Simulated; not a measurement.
# Sc2Ni2K2H4Mg, PBE: a self-consistent calculation at fixed positions

Program: an electronic-structure code (development build), plane waves with its own PAW datasets. The cell is a stack of two films. It was generated, and needn't be a real material.

## Input

Lengths are in Å, energies in eV and positions fractional. Keys for the starting density, mixing and convergence are left out.

```yaml
crystal:
  lattice:
    - [3.550366, -0.002684, -0.009365]
    - [-0.002684, 3.650103, -0.026865]
    - [-0.037225, -0.106784, 13.997405]
  atoms:
    - { symbol: Sc, position: [0.136616, 0.67818, 0.120954] }
    - { symbol: Sc, position: [0.145764, 0.682227, 0.284291] }
    - { symbol: Ni, position: [0.658117, 0.170316, 0.032583] }
    - { symbol: Ni, position: [0.67102, 0.145291, 0.199163] }
    - { symbol: K, position: [0.82552, 0.196506, 0.827864] }
    - { symbol: K, position: [0.860968, 0.243127, 0.493655] }
    - { symbol: H, position: [0.83047, 0.68836, 0.649716] }
    - { symbol: H, position: [0.356362, 0.210824, 0.652439] }
    - { symbol: Mg, position: [0.364652, 0.700362, 0.659617] }
    - { symbol: H, position: [0.378804, 0.733649, 0.478498] }
    - { symbol: H, position: [0.365052, 0.678518, 0.827832] }
kpoints:
  mp_grid: { grid: [5, 5, 2], shift: [0.5, 0.5, 0.5] }
magnetization:
  spin_polarized: false
scf:
  occupations: { method: fermi_dirac }
  lower_state_search: "off"
hamiltonian:
  pseudopotentials: { kind: paw }
  xc: pbe
basis:
  ecutwfc: 420
```

## Result

- Free energy: -21012.6099 eV per cell, -1910.2373 eV per atom (its zero depends on the PAW datasets)
- Energy extrapolated to zero smearing: -21012.5271 eV per cell
- Valence electrons: 90
- k-points at the start of the run: 25
- Spin: not polarised

Electrons near each atom are the smooth valence density's integral over a sphere (radii in Å: Sc 1.40, Ni 1.38, K 1.40, H 0.66, Mg 1.40). The spheres may overlap, only waves up to 11 Å⁻¹ are summed, and the values aren't ionic charges.

| Atom | Electrons |
|---|---|
| Sc 1 | 9.75 |
| Sc 2 | 9.64 |
| Ni 3 | 17.38 |
| Ni 4 | 17.68 |
| K 5 | 7.90 |
| K 6 | 7.90 |
| H 7 | 0.72 |
| H 8 | 0.71 |
| Mg 9 | 9.21 |
| H 10 | 0.62 |
| H 11 | 0.63 |

Long-wave Fourier components of the smooth valence density, as its integral over the cell times exp(-iG·r), in electrons:

| h k l | d, Å | Re | Im |
|---|---|---|---|
| 0 0 1 | 13.996 | 16.9 | -20.3 |
| 0 0 2 | 6.998 | -7.10 | -24.6 |
| 0 0 3 | 4.665 | -5.86 | 0.05 |
| 0 1 0 | 3.650 | 9.22 | -13.9 |
| 1 0 0 | 3.550 | -5.91 | 16.7 |
| 0 1 -1 | 3.545 | 14.8 | -8.30 |
| 0 1 1 | 3.519 | 4.95 | -19.6 |
| 0 0 4 | 3.499 | 9.45 | -0.76 |
| 1 0 -1 | 3.446 | -13.2 | 16.2 |
| 1 0 1 | 3.437 | -0.29 | 12.7 |
| 0 1 -2 | 3.256 | -0.02 | -9.98 |
| 0 1 2 | 3.216 | 3.93 | -15.4 |
| 1 0 -2 | 3.173 | -2.03 | -1.49 |
| 1 0 2 | 3.159 | -0.44 | 19.2 |

This state isn't known to be the ground state.
